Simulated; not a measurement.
# Eu8Ag4, PBE: a self-consistent calculation at fixed positions

Program: an electronic-structure code (development build), plane waves with its own PAW datasets. The cell is a known structure type with other elements put in, at an estimated volume. It was generated, and needn't be a real material.

## Input

Lengths are in Å, energies in eV and positions fractional. Keys for the starting density, mixing and convergence are left out.

```yaml
crystal:
  lattice:
    - [3.85187534, 3.85187534, 2.96540116]
    - [3.85187534, -3.85187534, 2.96540116]
    - [-3.85187534, -3.85187534, 8.89620347]
  atoms:
    - { symbol: Eu, position: [0.23775, 0.5, 0.42075], spin: 7.0 }
    - { symbol: Eu, position: [0.73775, 0.5, 0.92075], spin: 7.0 }
    - { symbol: Eu, position: [0.32925, 0.183, 0.82925], spin: 7.0 }
    - { symbol: Eu, position: [0.82925, 0.183, 0.32925], spin: 7.0 }
    - { symbol: Eu, position: [0.26225, 0.5, 0.07925], spin: 7.0 }
    - { symbol: Eu, position: [0.76225, 0.5, 0.57925], spin: 7.0 }
    - { symbol: Eu, position: [0.17075, 0.817, 0.67075], spin: 7.0 }
    - { symbol: Eu, position: [0.67075, 0.817, 0.17075], spin: 7.0 }
    - { symbol: Ag, position: [0.125, 0.0, 0.125] }
    - { symbol: Ag, position: [0.625, 0.0, 0.625] }
    - { symbol: Ag, position: [0.375, 0.0, 0.375] }
    - { symbol: Ag, position: [0.875, 0.0, 0.875] }
kpoints:
  mp_grid: { grid: [3, 4, 2], shift: [0.0, 0.5, 0.0] }
magnetization:
  spin_polarized: true
scf:
  occupations: { method: methfessel_paxton, width: 0.0107 }
hamiltonian:
  pseudopotentials: { kind: paw }
  xc: pbe
basis:
  ecutwfc: 420
```

## Result

- Free energy: -100496.2872 eV per cell, -8374.6906 eV per atom (its zero depends on the PAW datasets)
- Energy extrapolated to zero smearing: -100496.2872 eV per cell
- Valence electrons: 212
- k-points at the start of the run: 12
- Spin: collinear

Electrons near each atom are the smooth valence density's integral over a sphere (radii in Å: Eu 1.40, Ag 1.40). The spheres may overlap, only waves up to 11 Å⁻¹ are summed, and the values aren't ionic charges. The spin moments are the program's own, from other spheres that don't overlap.

| Atom | Electrons | Spin moment, μB |
|---|---|---|
| Eu 1 | 14.83 | 6.99 |
| Eu 2 | 14.83 | 6.99 |
| Eu 3 | 14.83 | 6.99 |
| Eu 4 | 14.83 | 6.99 |
| Eu 5 | 14.83 | 6.99 |
| Eu 6 | 14.83 | 6.99 |
| Eu 7 | 14.83 | 6.99 |
| Eu 8 | 14.83 | 6.99 |
| Ag 9 | 18.10 | 0.04 |
| Ag 10 | 18.10 | 0.04 |
| Ag 11 | 18.10 | 0.04 |
| Ag 12 | 18.10 | 0.04 |

Long-wave Fourier components of the smooth valence density, as its integral over the cell times exp(-iG·r), in electrons:

| h k l | d, Å | Re | Im |
|---|---|---|---|
| 0 1 0 | 5.447 | 33.7 | 0.00 |
| 1 0 -1 | 5.447 | 33.8 | 0.00 |
| 1 1 -1 | 3.852 | 20.6 | 0.00 |
| 1 -1 -1 | 3.852 | 20.6 | 0.00 |
| 1 2 1 | 2.979 | -59.1 | 0.00 |
| 2 1 0 | 2.979 | 59.1 | 0.00 |
| 0 2 2 | 2.979 | 59.1 | 0.00 |
| 2 0 0 | 2.979 | -59.1 | 0.00 |
| 1 -1 -3 | 2.979 | -59.1 | 0.00 |
| 1 -1 1 | 2.979 | 59.1 | 0.00 |
| 0 1 -2 | 2.979 | -59.1 | 0.00 |
| 1 0 -3 | 2.979 | 59.1 | 0.00 |
| 1 1 3 | 2.965 | 26.8 | 0.00 |
| 0 2 0 | 2.724 | 58.5 | 0.00 |

This state isn't known to be the ground state.
